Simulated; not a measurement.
# Rb16H16, a composed functional: a self-consistent calculation at fixed positions

Program: an electronic-structure code (development build), plane waves with its own PAW datasets. The cell is strained, with displaced atoms. It was generated, and needn't be a real material.

## Input

Lengths are in Å, energies in eV and positions fractional. Keys for the starting density, mixing and convergence are left out.

```yaml
crystal:
  lattice:
    - [-3.017159, -6.081399, 2.997704]
    - [8.957341, -5.987261, 3.091845]
    - [3.1113, 6.006019, 8.936492]
  atoms:
    - { symbol: Rb, position: [0.060285, 0.995392, 0.971364] }
    - { symbol: Rb, position: [0.012503, 0.231813, 0.249255] }
    - { symbol: Rb, position: [0.958503, 0.461359, 0.504918] }
    - { symbol: Rb, position: [0.007096, 0.74515, 0.753858] }
    - { symbol: Rb, position: [0.523792, 0.007045, 0.503991] }
    - { symbol: Rb, position: [0.989556, 0.122884, 0.617982] }
    - { symbol: Rb, position: [0.505156, 0.223223, 0.743836] }
    - { symbol: Rb, position: [0.042325, 0.375103, 0.892327] }
    - { symbol: Rb, position: [0.516662, 0.509009, 0.00213] }
    - { symbol: Rb, position: [0.055165, 0.607142, 0.170388] }
    - { symbol: Rb, position: [0.509272, 0.74083, 0.253821] }
    - { symbol: Rb, position: [0.979634, 0.899206, 0.385541] }
    - { symbol: Rb, position: [0.436437, 0.151778, 0.11665] }
    - { symbol: Rb, position: [0.52288, 0.371494, 0.383476] }
    - { symbol: Rb, position: [0.460789, 0.609819, 0.593689] }
    - { symbol: Rb, position: [0.479048, 0.877784, 0.884883] }
    - { symbol: H, position: [0.711461, 0.121202, 0.370849] }
    - { symbol: H, position: [0.822389, 0.356263, 0.664697] }
    - { symbol: H, position: [0.703607, 0.636954, 0.864507] }
    - { symbol: H, position: [0.734867, 0.874162, 0.141235] }
    - { symbol: H, position: [0.738496, 0.005337, 0.748556] }
    - { symbol: H, position: [0.218905, 0.110663, 0.898622] }
    - { symbol: H, position: [0.748765, 0.269534, 0.985066] }
    - { symbol: H, position: [0.259656, 0.362077, 0.134794] }
    - { symbol: H, position: [0.712872, 0.507567, 0.261171] }
    - { symbol: H, position: [0.255631, 0.613924, 0.367116] }
    - { symbol: H, position: [0.742012, 0.760814, 0.500111] }
    - { symbol: H, position: [0.247041, 0.876076, 0.651784] }
    - { symbol: H, position: [0.282671, 0.98254, 0.257053] }
    - { symbol: H, position: [0.249653, 0.23054, 0.511595] }
    - { symbol: H, position: [0.266327, 0.478638, 0.735177] }
    - { symbol: H, position: [0.261563, 0.745245, 0.008139] }
kpoints:
  mp_grid: { grid: [3, 2, 2], shift: [0.5, 0.5, 0.5] }
magnetization:
  spin_polarized: false
scf:
  occupations: { method: fermi_dirac }
  lower_state_search: "off"
hamiltonian:
  pseudopotentials: { kind: paw }
  xc: { exchange: r2scan, correlation: pbe }
basis:
  ecutwfc: 500
```

## Result

- Free energy: -52704.9128 eV per cell, -1647.0285 eV per atom (its zero depends on the PAW datasets)
- Energy extrapolated to zero smearing: -52704.9128 eV per cell
- Valence electrons: 160
- k-points at the start of the run: 6
- Spin: not polarised

Electrons near each atom are the smooth valence density's integral over a sphere (radii in Å: Rb 1.40, H 0.66). The spheres may overlap, only waves up to 11 Å⁻¹ are summed, and the values aren't ionic charges.

| Atom | Electrons |
|---|---|
| Rb 1 | 7.53 |
| Rb 2 | 7.47 |
| Rb 3 | 7.49 |
| Rb 4 | 7.47 |
| Rb 5 | 7.49 |
| Rb 6 | 7.48 |
| Rb 7 | 7.48 |
| Rb 8 | 7.48 |
| Rb 9 | 7.48 |
| Rb 10 | 7.49 |
| Rb 11 | 7.49 |
| Rb 12 | 7.47 |
| Rb 13 | 7.49 |
| Rb 14 | 7.48 |
| Rb 15 | 7.48 |
| Rb 16 | 7.48 |
| H 17 | 0.62 |
| H 18 | 0.62 |
| H 19 | 0.59 |
| H 20 | 0.59 |
| H 21 | 0.62 |
| H 22 | 0.66 |
| H 23 | 0.59 |
| H 24 | 0.63 |
| H 25 | 0.62 |
| H 26 | 0.64 |
| H 27 | 0.60 |
| H 28 | 0.60 |
| H 29 | 0.60 |
| H 30 | 0.61 |
| H 31 | 0.60 |
| H 32 | 0.62 |

Long-wave Fourier components of the smooth valence density, as its integral over the cell times exp(-iG·r), in electrons:

| h k l | d, Å | Re | Im |
|---|---|---|---|
| 0 1 0 | 10.660 | 1.09 | -4.69 |
| 0 0 1 | 10.644 | -2.78 | -0.88 |
| 0 1 1 | 8.520 | 0.54 | 5.62 |
| 1 0 0 | 6.953 | -1.53 | -6.94 |
| 0 1 -1 | 6.824 | -0.61 | -3.28 |
| 1 0 -1 | 6.730 | -1.02 | -12.3 |
| 1 1 0 | 6.714 | 1.90 | -4.26 |
| 1 1 -1 | 6.038 | -1.62 | -5.05 |
| 1 -1 -1 | 5.397 | -0.26 | -0.25 |
| 1 1 1 | 5.376 | -5.78 | -3.61 |
| 0 2 0 | 5.330 | 2.22 | -1.89 |
| 0 0 2 | 5.322 | 2.35 | 2.93 |
| 0 2 1 | 5.247 | -4.66 | 1.92 |
| 0 1 2 | 5.241 | -2.80 | 0.13 |

This state isn't known to be the ground state.
